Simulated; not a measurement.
# S2LuRb, r2SCANh: a self-consistent calculation at fixed positions

Program: an electronic-structure code (development build), plane waves with its own PAW datasets. The cell is a known structure type with other elements put in, at an estimated volume. It was generated, and needn't be a real material.

## Input

Lengths are in Å, energies in eV and positions fractional. Keys for the starting density, mixing and convergence are left out.

```yaml
crystal:
  lattice:
    - [4.077219, 0.0, 0.0]
    - [-2.038609, 3.53098, 0.0]
    - [0.0, -2.353983, 7.771864]
  atoms:
    - { symbol: S, position: [0.23179, 0.46358, 0.69537] }
    - { symbol: S, position: [0.76821, 0.53642, 0.30463] }
    - { symbol: Lu, position: [0.5, 0.0, 0.5] }
    - { symbol: Rb, position: [0.0, 0.0, 0.0] }
kpoints:
  mp_grid: { grid: [3, 3, 2], shift: [0, 0, 0] }
magnetization:
  spin_polarized: false
scf:
  occupations: { method: fermi_dirac }
hamiltonian:
  pseudopotentials: { kind: paw }
  xc: r2scanh
basis:
  ecutwfc: 500
```

## Result

The hybrid ran on the mesh above. Its free energy and density were then corrected to a 5×5×3 mesh, by adding the change that an r2SCAN run showed between the two meshes.

- Free energy: -19839.5571 eV per cell, -4959.8893 eV per atom (its zero depends on the PAW datasets)
- Valence electrons: 46
- k-points at the start of the run: 8
- Spin: not polarised

Electrons near each atom are the smooth valence density's integral over a sphere (radii in Å: S 1.32, Lu 1.40, Rb 1.40). The spheres may overlap, only waves up to 11 Å⁻¹ are summed, and the values aren't ionic charges.

| Atom | Electrons |
|---|---|
| S 1 | 5.37 |
| S 2 | 5.37 |
| Lu 3 | 22.66 |
| Rb 4 | 7.47 |

Long-wave Fourier components of the smooth valence density, as its integral over the cell times exp(-iG·r), in electrons:

| h k l | d, Å | Re | Im |
|---|---|---|---|
| 0 0 1 | 7.772 | -19.1 | 0.00 |
| 0 0 2 | 3.886 | 18.8 | 0.00 |
| 0 1 -1 | 3.491 | -12.7 | 0.00 |
| 1 -1 0 | 3.491 | -12.7 | 0.00 |
| 1 0 0 | 3.491 | -12.7 | 0.00 |
| 0 1 0 | 3.379 | 16.7 | 0.00 |
| 1 0 -1 | 3.379 | 16.7 | 0.00 |
| 1 -1 1 | 3.379 | 16.7 | 0.00 |
| 0 1 -2 | 3.020 | 26.3 | 0.00 |
| 1 0 1 | 3.020 | 26.3 | 0.00 |
| 1 -1 -1 | 3.020 | 26.3 | 0.00 |
| 1 0 -2 | 2.815 | -10.1 | 0.00 |
| 0 1 1 | 2.815 | -10.1 | 0.00 |
| 1 -1 2 | 2.815 | -10.1 | 0.00 |

This state isn't known to be the ground state.
